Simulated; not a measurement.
# NiMo2Si2, r2SCAN: a self-consistent calculation at fixed positions

Program: an electronic-structure code (development build), plane waves with its own PAW datasets. The cell is a known structure type with other elements put in, at an estimated volume. It was generated, and needn't be a real material.

## Input

Lengths are in Å, energies in eV and positions fractional. Keys for the starting density, mixing and convergence are left out.

```yaml
crystal:
  lattice:
    - [0.0, 0.0, 3.499215]
    - [3.889851, -2.503369, 1.749608]
    - [3.889851, 2.503369, -1.749608]
  atoms:
    - { symbol: Ni, position: [0.0, 0.0, 0.0] }
    - { symbol: Mo, position: [0.5, 0.7, 0.7] }
    - { symbol: Mo, position: [0.5, 0.3, 0.3] }
    - { symbol: Si, position: [0.8, 0.7, 0.3] }
    - { symbol: Si, position: [0.2, 0.3, 0.7] }
kpoints:
  mp_grid: { grid: [6, 4, 4], shift: [0.0, 0.5, 0.5] }
magnetization:
  spin_polarized: false
scf:
  occupations: { method: cold, width: 0.0724 }
  lower_state_search: "off"
hamiltonian:
  pseudopotentials: { kind: paw }
  xc: r2scan
basis:
  ecutwfc: 500
```

## Result

- Free energy: -17059.3591 eV per cell, -3411.8718 eV per atom (its zero depends on the PAW datasets)
- Energy extrapolated to zero smearing: -17059.3590 eV per cell
- Valence electrons: 54
- k-points at the start of the run: 32
- Spin: not polarised

Electrons near each atom are the smooth valence density's integral over a sphere (radii in Å: Ni 1.38, Mo 1.40, Si 1.40). The spheres may overlap, only waves up to 11 Å⁻¹ are summed, and the values aren't ionic charges.

| Atom | Electrons |
|---|---|
| Ni 1 | 18.13 |
| Mo 2 | 12.62 |
| Mo 3 | 12.62 |
| Si 4 | 4.37 |
| Si 5 | 4.37 |

Long-wave Fourier components of the smooth valence density, as its integral over the cell times exp(-iG·r), in electrons:

| h k l | d, Å | Re | Im |
|---|---|---|---|
| 0 0 1 | 4.210 | 7.86 | 0.00 |
| 0 1 0 | 4.210 | 7.86 | 0.00 |
| 0 1 1 | 3.890 | 3.35 | 0.00 |
| 1 0 -1 | 3.191 | 16.6 | 0.00 |
| 1 1 0 | 3.191 | 16.6 | 0.00 |
| 1 0 0 | 2.868 | -0.61 | 0.00 |
| 1 1 -1 | 2.868 | -0.62 | 0.00 |
| 0 1 -1 | 2.503 | 23.9 | 0.00 |
| 1 0 -2 | 2.308 | 20.8 | 0.00 |
| 1 1 1 | 2.308 | 20.8 | 0.00 |
| 1 2 0 | 2.308 | 20.8 | 0.00 |
| 1 -1 -1 | 2.308 | 20.8 | 0.00 |
| 0 1 2 | 2.303 | 20.2 | 0.00 |
| 0 2 1 | 2.303 | 20.2 | 0.00 |

This state isn't known to be the ground state.
